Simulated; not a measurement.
# Hg2La4, a composed functional: a self-consistent calculation at fixed positions

Program: an electronic-structure code (development build), plane waves with its own PAW datasets. The cell is a known structure type with other elements put in, at an estimated volume. It was generated, and needn't be a real material.

## Input

Lengths are in Å, energies in eV and positions fractional. Keys for the starting density, mixing and convergence are left out.

```yaml
crystal:
  lattice:
    - [0.0, 0.0, 6.037621]
    - [3.936422, -3.936422, 3.01881]
    - [3.936422, 3.936422, -3.01881]
  atoms:
    - { symbol: Hg, position: [0.25, 0.0, 0.0] }
    - { symbol: Hg, position: [0.75, 0.0, 0.0] }
    - { symbol: La, position: [0.658, 0.5, 0.816] }
    - { symbol: La, position: [0.158, 0.184, 0.5] }
    - { symbol: La, position: [0.342, 0.5, 0.184] }
    - { symbol: La, position: [0.842, 0.816, 0.5] }
kpoints:
  mp_grid: { grid: [3, 2, 2], shift: [0, 0, 0] }
magnetization:
  spin_polarized: false
scf:
  occupations: { method: fermi_dirac, width: 0.0161 }
hamiltonian:
  pseudopotentials: { kind: paw }
  xc: { exchange: pbesol, correlation: pbesol, exx: { coeff: 0.425 } }
basis:
  ecutwfc: 420
```

## Result

The hybrid ran on the mesh above. Its free energy and density were then corrected to a 4×3×3 mesh, by adding the change that a PBEsol run showed between the two meshes.

- Free energy: -52313.4204 eV per cell, -8718.9034 eV per atom (its zero depends on the PAW datasets)
- Valence electrons: 84
- k-points at the start of the run: 6
- Spin: not polarised

Electrons near each atom are the smooth valence density's integral over a sphere (radii in Å: Hg 1.40, La 1.40). The spheres may overlap, only waves up to 11 Å⁻¹ are summed, and the values aren't ionic charges.

| Atom | Electrons |
|---|---|
| Hg 1 | 18.73 |
| Hg 2 | 18.73 |
| La 3 | 8.17 |
| La 4 | 8.17 |
| La 5 | 8.17 |
| La 6 | 8.17 |

Long-wave Fourier components of the smooth valence density, as its integral over the cell times exp(-iG·r), in electrons:

| h k l | d, Å | Re | Im |
|---|---|---|---|
| 0 0 1 | 5.567 | 25.1 | 0.00 |
| 0 1 0 | 5.567 | 25.1 | 0.00 |
| 1 1 0 | 4.791 | -0.04 | 0.00 |
| 1 0 -1 | 4.791 | 0.04 | 0.00 |
| 0 1 1 | 3.936 | 20.8 | 0.00 |
| 0 1 -1 | 3.936 | 20.8 | 0.00 |
| 1 2 0 | 3.042 | -12.2 | 0.00 |
| 1 2 -1 | 3.042 | 12.2 | 0.00 |
| 1 0 1 | 3.042 | -12.2 | 0.00 |
| 1 0 -2 | 3.042 | 12.2 | 0.00 |
| 1 1 1 | 3.042 | 12.2 | 0.00 |
| 1 1 -2 | 3.042 | -12.2 | 0.00 |
| 1 -1 0 | 3.042 | 12.2 | 0.00 |
| 1 -1 -1 | 3.042 | -12.2 | 0.00 |

This state isn't known to be the ground state.
